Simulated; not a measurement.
# CdP2, a composed functional: a self-consistent calculation at fixed positions

Program: an electronic-structure code (development build), plane waves with its own PAW datasets. The cell is a known structure type with other elements put in, at an estimated volume. It was generated, and needn't be a real material.

## Input

Lengths are in Å, energies in eV and positions fractional. Keys for the starting density, mixing and convergence are left out.

```yaml
crystal:
  lattice:
    - [0.0, 2.974699, 2.974699]
    - [2.974699, 0.0, 2.974699]
    - [2.974699, 2.974699, 0.0]
  atoms:
    - { symbol: Cd, position: [0.0, 0.0, 0.0] }
    - { symbol: P, position: [0.25, 0.25, 0.25] }
    - { symbol: P, position: [0.75, 0.75, 0.75] }
kpoints:
  mp_grid: { grid: [3, 3, 3], shift: [0, 0, 0] }
magnetization:
  spin_polarized: false
scf:
  occupations: { method: fermi_dirac, width: 0.0159 }
hamiltonian:
  pseudopotentials: { kind: paw }
  xc:
    exchange: pbe
    correlation: pbe
    exx: { coeff: 0.48, omega: 0.236 }
basis:
  ecutwfc: 420
```

## Result

The hybrid ran on the mesh above. Its free energy and density were then corrected to a 5×5×5 mesh, by adding the change that a PBE run showed between the two meshes.

- Free energy: -9771.5815 eV per cell, -3257.1938 eV per atom (its zero depends on the PAW datasets)
- Valence electrons: 30
- k-points at the start of the run: 4
- Spin: not polarised

Electrons near each atom are the smooth valence density's integral over a sphere (radii in Å: Cd 1.40, P 1.39). The spheres may overlap, only waves up to 11 Å⁻¹ are summed, and the values aren't ionic charges.

| Atom | Electrons |
|---|---|
| Cd 1 | 19.18 |
| P 2 | 4.38 |
| P 3 | 4.38 |

Long-wave Fourier components of the smooth valence density, as its integral over the cell times exp(-iG·r), in electrons:

| h k l | d, Å | Re | Im |
|---|---|---|---|
| 0 0 1 | 3.435 | 14.6 | 0.00 |
| 0 1 0 | 3.435 | 14.6 | 0.00 |
| 1 0 0 | 3.435 | 14.6 | 0.00 |
| 1 1 1 | 3.435 | 14.6 | 0.00 |
| 0 1 1 | 2.975 | 10.0 | 0.00 |
| 1 0 1 | 2.975 | 10.0 | 0.00 |
| 1 1 0 | 2.975 | 10.0 | 0.00 |
| 0 1 -1 | 2.103 | 10.7 | 0.00 |
| 1 0 -1 | 2.103 | 10.7 | 0.00 |
| 1 1 2 | 2.103 | 10.7 | 0.00 |
| 1 2 1 | 2.103 | 10.7 | 0.00 |
| 1 -1 0 | 2.103 | 10.7 | 0.00 |
| 2 1 1 | 2.103 | 10.7 | 0.00 |
| 0 1 2 | 1.794 | 7.93 | 0.00 |

This state isn't known to be the ground state.
